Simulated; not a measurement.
# K4HgP2, a composed functional: a self-consistent calculation at fixed positions

Program: an electronic-structure code (development build), plane waves with its own PAW datasets. The cell is strained, with displaced atoms. It was generated, and needn't be a real material.

## Input

Lengths are in Å, energies in eV and positions fractional. Keys for the starting density, mixing and convergence are left out.

```yaml
crystal:
  lattice:
    - [2.908971, 5.018043, 0.097125]
    - [-2.704208, 4.899823, 0.081878]
    - [-0.044079, -3.142077, 8.895427]
  atoms:
    - { symbol: K, position: [0.388144, 0.412096, 0.176696] }
    - { symbol: K, position: [0.614033, 0.59303, 0.845043] }
    - { symbol: Hg, position: [0.012703, 0.012692, 0.00644] }
    - { symbol: P, position: [0.089147, 0.070761, 0.248997] }
    - { symbol: P, position: [0.922182, 0.878864, 0.749124] }
    - { symbol: K, position: [0.21944, 0.18601, 0.628825] }
    - { symbol: K, position: [0.764034, 0.783849, 0.385983] }
kpoints:
  mp_grid: { grid: [4, 4, 2], shift: [0.5, 0.0, 0.0] }
magnetization:
  spin_polarized: false
scf:
  occupations: { method: cold, width: 0.0112 }
  lower_state_search: "off"
hamiltonian:
  pseudopotentials: { kind: paw }
  xc: { exchange: rpw86, correlation: pbe }
basis:
  ecutwfc: 420
```

## Result

- Free energy: -21656.9483 eV per cell, -3093.8498 eV per atom (its zero depends on the PAW datasets)
- Energy extrapolated to zero smearing: -21656.9483 eV per cell
- Valence electrons: 66
- k-points at the start of the run: 16
- Spin: not polarised

Electrons near each atom are the smooth valence density's integral over a sphere (radii in Å: K 1.40, Hg 1.40, P 1.39). The spheres may overlap, only waves up to 11 Å⁻¹ are summed, and the values aren't ionic charges.

| Atom | Electrons |
|---|---|
| K 1 | 7.85 |
| K 2 | 7.84 |
| Hg 3 | 18.93 |
| P 4 | 4.70 |
| P 5 | 4.48 |
| K 6 | 7.83 |
| K 7 | 7.83 |

Long-wave Fourier components of the smooth valence density, as its integral over the cell times exp(-iG·r), in electrons:

| h k l | d, Å | Re | Im |
|---|---|---|---|
| 0 0 1 | 8.951 | 15.2 | -0.74 |
| 1 0 0 | 4.907 | 14.4 | -1.38 |
| 1 1 -1 | 4.840 | 18.3 | -0.72 |
| 0 1 0 | 4.733 | 14.8 | 0.19 |
| 1 1 0 | 4.703 | 10.9 | -4.06 |
| 1 0 -1 | 4.628 | 11.5 | -1.66 |
| 0 1 -1 | 4.497 | 8.75 | -1.64 |
| 0 0 2 | 4.475 | 2.90 | -0.55 |
| 1 0 1 | 4.037 | 7.40 | -0.79 |
| 0 1 1 | 3.929 | 5.94 | -1.15 |
| 1 1 -2 | 3.918 | 5.05 | -1.64 |
| 1 1 1 | 3.708 | 32.0 | -3.44 |
| 1 0 -2 | 3.609 | 32.1 | 3.32 |
| 0 1 -2 | 3.553 | 31.1 | 2.73 |

This state isn't known to be the ground state.
